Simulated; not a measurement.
# Al2HgIn4, r2SCAN: a self-consistent calculation at fixed positions

Program: an electronic-structure code (development build), plane waves with its own PAW datasets. The cell is a slab in vacuum. It was generated, and needn't be a real material.

## Input

Lengths are in Å, energies in eV and positions fractional. Keys for the starting density, mixing and convergence are left out.

```yaml
crystal:
  lattice:
    - [6.716792, 0.0, 0.0]
    - [2.288662, -5.11299, 0.0]
    - [0.0, 0.0, 17.654607]
  atoms:
    - { symbol: Al, position: [0.088598, 0.454263, 0.060781] }
    - { symbol: Hg, position: [0.327446, 0.782782, 0.207071] }
    - { symbol: Al, position: [0.721411, 0.105903, 0.127763] }
    - { symbol: In, position: [0.65287, 0.88637, 0.245005] }
    - { symbol: In, position: [0.736165, 0.840548, 0.046168] }
    - { symbol: In, position: [0.383786, 0.537291, 0.083837] }
    - { symbol: In, position: [0.002046, 0.226878, 0.170067] }
kpoints:
  mp_grid: { grid: [3, 4, 1], shift: [0.5, 0.0, 0.0] }
magnetization:
  spin_polarized: false
scf:
  occupations: { method: cold, width: 0.029 }
  lower_state_search: "off"
hamiltonian:
  pseudopotentials: { kind: paw }
  xc: r2scan
basis:
  ecutwfc: 500
```

## Result

- Free energy: -37346.7281 eV per cell, -5335.2469 eV per atom (its zero depends on the PAW datasets)
- Energy extrapolated to zero smearing: -37346.7276 eV per cell
- Valence electrons: 78
- k-points at the start of the run: 7
- Spin: not polarised

Electrons near each atom are the smooth valence density's integral over a sphere (radii in Å: Al 1.40, Hg 1.40, In 1.40). The spheres may overlap, only waves up to 11 Å⁻¹ are summed, and the values aren't ionic charges.

| Atom | Electrons |
|---|---|
| Al 1 | 2.30 |
| Hg 2 | 18.77 |
| Al 3 | 2.82 |
| In 4 | 11.46 |
| In 5 | 11.75 |
| In 6 | 11.71 |
| In 7 | 11.65 |

Long-wave Fourier components of the smooth valence density, as its integral over the cell times exp(-iG·r), in electrons:

| h k l | d, Å | Re | Im |
|---|---|---|---|
| 0 0 1 | 17.655 | 39.7 | -56.0 |
| 0 0 2 | 8.827 | -16.9 | -41.9 |
| 1 0 0 | 6.131 | -11.4 | -1.96 |
| 0 0 3 | 5.885 | -18.4 | 1.07 |
| 1 0 1 | 5.791 | -9.30 | 9.20 |
| 1 0 -1 | 5.791 | 1.72 | -7.81 |
| 0 1 0 | 5.113 | 8.01 | 22.6 |
| 1 1 0 | 5.077 | 3.28 | -6.73 |
| 1 0 2 | 5.035 | -2.93 | 10.9 |
| 1 0 -2 | 5.035 | 9.88 | 6.64 |
| 0 1 1 | 4.911 | 14.1 | -0.36 |
| 0 1 -1 | 4.911 | -18.2 | 18.1 |
| 1 1 1 | 4.880 | -9.65 | -2.78 |
| 1 1 -1 | 4.880 | 13.5 | 8.01 |

This state isn't known to be the ground state.
